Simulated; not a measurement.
# Se4Rh8, PBE with spin-orbit coupling: a self-consistent calculation at fixed positions

Program: an electronic-structure code (development build), plane waves with its own PAW datasets. The cell is a known structure type with other elements put in, at an estimated volume. It was generated, and needn't be a real material.

## Input

Lengths are in Å, energies in eV and positions fractional. Keys for the starting density, mixing and convergence are left out.

```yaml
crystal:
  lattice:
    - [6.638899, 0.0, 0.0]
    - [0.0, 3.984447, 0.0]
    - [0.0, 0.0, 7.537005]
  atoms:
    - { symbol: Se, position: [0.2606, 0.25, 0.8906] }
    - { symbol: Se, position: [0.2394, 0.75, 0.3906] }
    - { symbol: Se, position: [0.7606, 0.25, 0.6094] }
    - { symbol: Se, position: [0.7394, 0.75, 0.1094] }
    - { symbol: Rh, position: [0.63, 0.25, 0.96] }
    - { symbol: Rh, position: [0.87, 0.75, 0.46] }
    - { symbol: Rh, position: [0.13, 0.25, 0.54] }
    - { symbol: Rh, position: [0.37, 0.75, 0.04] }
    - { symbol: Rh, position: [0.98, 0.25, 0.16] }
    - { symbol: Rh, position: [0.52, 0.75, 0.66] }
    - { symbol: Rh, position: [0.48, 0.25, 0.34] }
    - { symbol: Rh, position: [0.02, 0.75, 0.84] }
kpoints:
  mp_grid: { grid: [3, 5, 3], shift: [0.5, 0.5, 0.5] }
magnetization:
  noncollinear: true
  spin_orbit: true
scf:
  occupations: { method: fermi_dirac }
hamiltonian:
  pseudopotentials: { kind: paw_fr }
  xc: pbe
basis:
  ecutwfc: 420
```

## Result

- Free energy: -73112.7730 eV per cell, -6092.7311 eV per atom (its zero depends on the PAW datasets)
- Energy extrapolated to zero smearing: -73112.5617 eV per cell
- Valence electrons: 200
- k-points at the start of the run: 12
- Spin: spinor wavefunctions, with every site's spin moment under 0.01 μB

Electrons near each atom are the smooth valence density's integral over a sphere (radii in Å: Se 1.40, Rh 1.40). The spheres may overlap, only waves up to 11 Å⁻¹ are summed, and the values aren't ionic charges.

| Atom | Electrons |
|---|---|
| Se 1 | 15.32 |
| Se 2 | 15.32 |
| Se 3 | 15.32 |
| Se 4 | 15.32 |
| Rh 5 | 16.43 |
| Rh 6 | 16.43 |
| Rh 7 | 16.43 |
| Rh 8 | 16.43 |
| Rh 9 | 16.08 |
| Rh 10 | 16.08 |
| Rh 11 | 16.08 |
| Rh 12 | 16.08 |

Long-wave Fourier components of the smooth valence density, as its integral over the cell times exp(-iG·r), in electrons:

| h k l | d, Å | Re | Im |
|---|---|---|---|
| 1 0 1 | 4.982 | -10.2 | 0.00 |
| 1 0 -1 | 4.982 | -10.2 | 0.00 |
| 0 0 2 | 3.768 | 32.2 | 0.00 |
| 0 1 1 | 3.522 | 1.29 | 0.00 |
| 0 1 -1 | 3.522 | -1.29 | 0.00 |
| 2 0 0 | 3.319 | -3.39 | 0.00 |
| 1 0 2 | 3.277 | 33.7 | 0.00 |
| 1 0 -2 | 3.277 | -33.7 | 0.00 |
| 1 1 1 | 3.112 | 0.16 | 0.00 |
| 1 1 -1 | 3.112 | 0.16 | 0.00 |
| 1 -1 1 | 3.112 | -0.16 | 0.00 |
| 1 -1 -1 | 3.112 | -0.16 | 0.00 |
| 2 0 1 | 3.038 | 16.2 | 0.00 |
| 2 0 -1 | 3.038 | -16.2 | 0.00 |

This state isn't known to be the ground state.
